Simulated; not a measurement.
# Ir2LiO6Ag3, PBEsol: a self-consistent calculation at fixed positions

Program: an electronic-structure code (development build), plane waves with its own PAW datasets. The cell is strained, with displaced atoms. It was generated, and needn't be a real material.

## Input

Lengths are in Å, energies in eV and positions fractional. Keys for the starting density, mixing and convergence are left out.

```yaml
crystal:
  lattice:
    - [2.6309, 4.367899, 0.070358]
    - [2.70541, -4.41095, 0.042314]
    - [1.683265, -0.033806, -6.022549]
  atoms:
    - { symbol: Ir, position: [0.347028, 0.674342, 0.007545], spin: 1.0 }
    - { symbol: Ir, position: [0.650484, 0.313804, 0.020013], spin: 1.0 }
    - { symbol: Li, position: [0.03409, 0.019373, 0.001662], spin: 0.0 }
    - { symbol: O, position: [0.40148, 0.403022, 0.835185], spin: 0.0 }
    - { symbol: O, position: [0.610266, 0.640179, 0.181295], spin: 0.0 }
    - { symbol: O, position: [0.647578, 0.99426, 0.861899], spin: 0.0 }
    - { symbol: O, position: [0.945674, 0.292558, 0.183872], spin: 0.0 }
    - { symbol: O, position: [0.27356, 0.938199, 0.143752], spin: 0.0 }
    - { symbol: O, position: [0.050694, 0.718407, 0.845491], spin: 0.0 }
    - { symbol: Ag, position: [0.821095, 0.163994, 0.525261], spin: 0.0 }
    - { symbol: Ag, position: [0.144655, 0.807624, 0.508064], spin: 0.0 }
    - { symbol: Ag, position: [0.471652, 0.51267, 0.508694], spin: 0.0 }
kpoints:
  mp_grid: { grid: [4, 4, 3], shift: [0.0, 0.5, 0.5] }
magnetization:
  spin_polarized: true
scf:
  occupations: { method: fermi_dirac }
hamiltonian:
  pseudopotentials: { kind: paw }
  xc: pbesol
basis:
  ecutwfc: 420
```

## Result

- Free energy: -49723.5479 eV per cell, -4143.6290 eV per atom (its zero depends on the PAW datasets)
- Energy extrapolated to zero smearing: -49723.4382 eV per cell
- Valence electrons: 130
- k-points at the start of the run: 24
- Spin: collinear, with every site's spin moment under 0.01 μB

Electrons near each atom are the smooth valence density's integral over a sphere (radii in Å: Ir 1.40, Li 1.40, O 0.95, Ag 1.40). The spheres may overlap, only waves up to 11 Å⁻¹ are summed, and the values aren't ionic charges.

| Atom | Electrons |
|---|---|
| Ir 1 | 17.60 |
| Ir 2 | 16.46 |
| Li 3 | 4.14 |
| O 4 | 5.78 |
| O 5 | 5.74 |
| O 6 | 5.96 |
| O 7 | 5.70 |
| O 8 | 5.83 |
| O 9 | 5.68 |
| Ag 10 | 18.16 |
| Ag 11 | 18.13 |
| Ag 12 | 18.34 |

Long-wave Fourier components of the smooth valence density, as its integral over the cell times exp(-iG·r), in electrons:

| h k l | d, Å | Re | Im |
|---|---|---|---|
| 0 0 1 | 6.057 | -1.41 | 1.00 |
| 0 1 0 | 4.482 | -10.7 | 5.02 |
| 1 0 0 | 4.427 | -13.9 | -2.16 |
| 1 -1 0 | 4.389 | -12.8 | 4.26 |
| 0 1 1 | 4.053 | -5.42 | 0.56 |
| 1 0 1 | 3.995 | -13.5 | -0.60 |
| 1 -1 -1 | 3.566 | -8.33 | -3.78 |
| 1 -1 1 | 3.542 | -9.40 | -3.06 |
| 0 1 -1 | 3.276 | -2.95 | -1.87 |
| 1 0 -1 | 3.263 | -13.0 | -0.06 |
| 0 0 2 | 3.028 | 47.3 | -8.65 |
| 0 1 2 | 2.811 | -8.93 | 1.48 |
| 1 0 2 | 2.786 | -5.46 | -3.46 |
| 1 1 1 | 2.624 | -34.1 | -4.73 |

This state isn't known to be the ground state.
